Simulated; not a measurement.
# UV2, r2SCAN: a self-consistent calculation at fixed positions

Program: an electronic-structure code (development build), plane waves with its own PAW datasets. The cell matches entry 1530197 of the Crystallography Open Database, at 1.022 times its volume per atom.

## Input

Lengths are in Å, energies in eV and positions fractional. Keys for the starting density, mixing and convergence are left out.

```yaml
crystal:
  lattice:
    - [2.511319, 4.349729, 0.0]
    - [-2.511319, 4.349729, 0.0]
    - [0.0, 0.0, 4.78994]
  atoms:
    - { symbol: U, position: [0.0, 0.0, 0.0] }
    - { symbol: V, position: [0.3333, 0.3334, 0.5] }
    - { symbol: V, position: [0.6667, 0.6666, 0.5] }
kpoints:
  mp_grid: { grid: [4, 4, 4], shift: [0.0, 0.0, 0.0] }
magnetization:
  spin_polarized: false
scf:
  occupations: { method: fermi_dirac }
  lower_state_search: standard
hamiltonian:
  pseudopotentials: { kind: paw }
  xc: r2scan
basis:
  ecutwfc: 500
```

## Result

- Free energy: -19924.8977 eV per cell, -6641.6326 eV per atom (its zero depends on the PAW datasets)
- Energy extrapolated to zero smearing: -19924.6437 eV per cell
- Valence electrons: 40
- k-points at the start of the run: 36 (the crystal's symmetry wasn't imposed)
- Spin: not polarised

Electrons near each atom are the smooth valence density's integral over a sphere (radii in Å: U 1.40, V 1.40). The spheres may overlap, only waves up to 11 Å⁻¹ are summed, and the values aren't ionic charges.

| Atom | Electrons |
|---|---|
| U 1 | 10.56 |
| V 2 | 11.59 |
| V 3 | 11.59 |

Long-wave Fourier components of the smooth valence density, as the integral over the cell of the density times exp(-iG·r), in electrons:

| h k l | d, Å | Re | Im |
|---|---|---|---|
| 0 0 1 | 4.790 | -12.1 | 0.00 |
| 0 1 0 | 4.350 | -1.71 | 0.00 |
| 1 0 0 | 4.350 | -1.70 | 0.00 |
| 1 1 0 | 4.350 | -1.70 | 0.00 |
| 0 1 1 | 3.220 | 14.6 | 0.00 |
| 0 1 -1 | 3.220 | 14.6 | 0.00 |
| 1 0 1 | 3.220 | 14.6 | 0.00 |
| 1 0 -1 | 3.220 | 14.6 | 0.00 |
| 1 1 1 | 3.220 | 14.6 | 0.00 |
| 1 1 -1 | 3.220 | 14.6 | 0.00 |
| 1 -1 0 | 2.511 | 18.1 | 0.00 |
| 1 2 0 | 2.511 | 18.1 | 0.00 |
| 2 1 0 | 2.511 | 18.1 | 0.00 |
| 0 0 2 | 2.395 | 17.4 | 0.00 |

This state isn't known to be the ground state.
